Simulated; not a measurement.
# CuF3Rb, r2SCAN +U: a self-consistent calculation at fixed positions

Program: an electronic-structure code (development build), plane waves with its own PAW datasets. The cell is a known structure type with other elements put in, at an estimated volume. It was generated, and needn't be a real material.

## Input

Lengths are in Å, energies in eV and positions fractional. Keys for the starting density, mixing and convergence are left out.

```yaml
crystal:
  lattice:
    - [4.0936944, 0.0, 0.0]
    - [0.0, 4.0936944, 0.0]
    - [0.0, 0.0, 4.0936944]
  symmetry: { detect: false, time_reversal: true }
  atoms:
    - { symbol: Cu, position: [0.0, 0.0, 0.0], spin: 1.0 }
    - { symbol: F, position: [0.5, 0.0, 0.0] }
    - { symbol: F, position: [0.0, 0.5, 0.0] }
    - { symbol: F, position: [0.0, 0.0, 0.5] }
    - { symbol: Rb, position: [0.5, 0.5, 0.5] }
kpoints:
  mp_grid: { grid: [5, 5, 5], shift: [0.0, 0.0, 0.0] }
magnetization:
  spin_polarized: true
scf:
  occupations: { method: fermi_dirac, width: 0.014 }
  lower_state_search: "off"
hamiltonian:
  pseudopotentials: { kind: paw }
  xc: r2scan
  hubbard:
    projectors: all-electron-ortho-atomic
    sites: [{ l: d, u_eff: 6.29, site: 0 }]
basis:
  ecutwfc: 500
```

## Result

- Free energy: -12340.6853 eV per cell, -2468.1371 eV per atom (its zero depends on the PAW datasets)
- Energy extrapolated to zero smearing: -12340.6853 eV per cell
- Valence electrons: 49
- k-points at the start of the run: 63
- Spin: collinear
- Total spin moment of the cell: about 1.0 μB

Electrons near each atom are the smooth valence density's integral over a sphere (radii in Å: Cu 1.40, F 0.96, Rb 1.40). The spheres may overlap, only waves up to 11 Å⁻¹ are summed, and the values aren't ionic charges. The spin moments are the program's own, from other spheres that don't overlap.

| Atom | Electrons | Spin moment, μB |
|---|---|---|
| Cu 1 | 18.43 | 0.89 |
| F 2 | 6.75 | 0.01 |
| F 3 | 6.74 | 0.06 |
| F 4 | 6.75 | 0.01 |
| Rb 5 | 7.47 | 0.00 |

Eigenvalues of the Hubbard occupation matrices (spin up; spin down):

- Cu 1 3d: 0.99 0.99 1.00 1.00 1.00; 0.11 0.99 1.00 1.00 1.00

Long-wave Fourier components of the smooth valence density, as its integral over the cell times exp(-iG·r), in electrons:

| h k l | d, Å | Re | Im |
|---|---|---|---|
| 0 0 1 | 4.094 | 16.4 | 0.00 |
| 0 1 0 | 4.094 | 16.5 | 0.00 |
| 1 0 0 | 4.094 | 16.4 | 0.00 |
| 0 1 1 | 2.895 | 12.7 | 0.00 |
| 0 1 -1 | 2.895 | 12.7 | 0.00 |
| 1 0 1 | 2.895 | 12.6 | 0.00 |
| 1 0 -1 | 2.895 | 12.6 | 0.00 |
| 1 1 0 | 2.895 | 12.7 | 0.00 |
| 1 -1 0 | 2.895 | 12.7 | 0.00 |
| 1 1 1 | 2.364 | -4.24 | 0.00 |
| 1 1 -1 | 2.364 | -4.24 | 0.00 |
| 1 -1 1 | 2.364 | -4.24 | 0.00 |
| 1 -1 -1 | 2.364 | -4.24 | 0.00 |
| 0 0 2 | 2.047 | 25.8 | 0.00 |

This state isn't known to be the ground state.
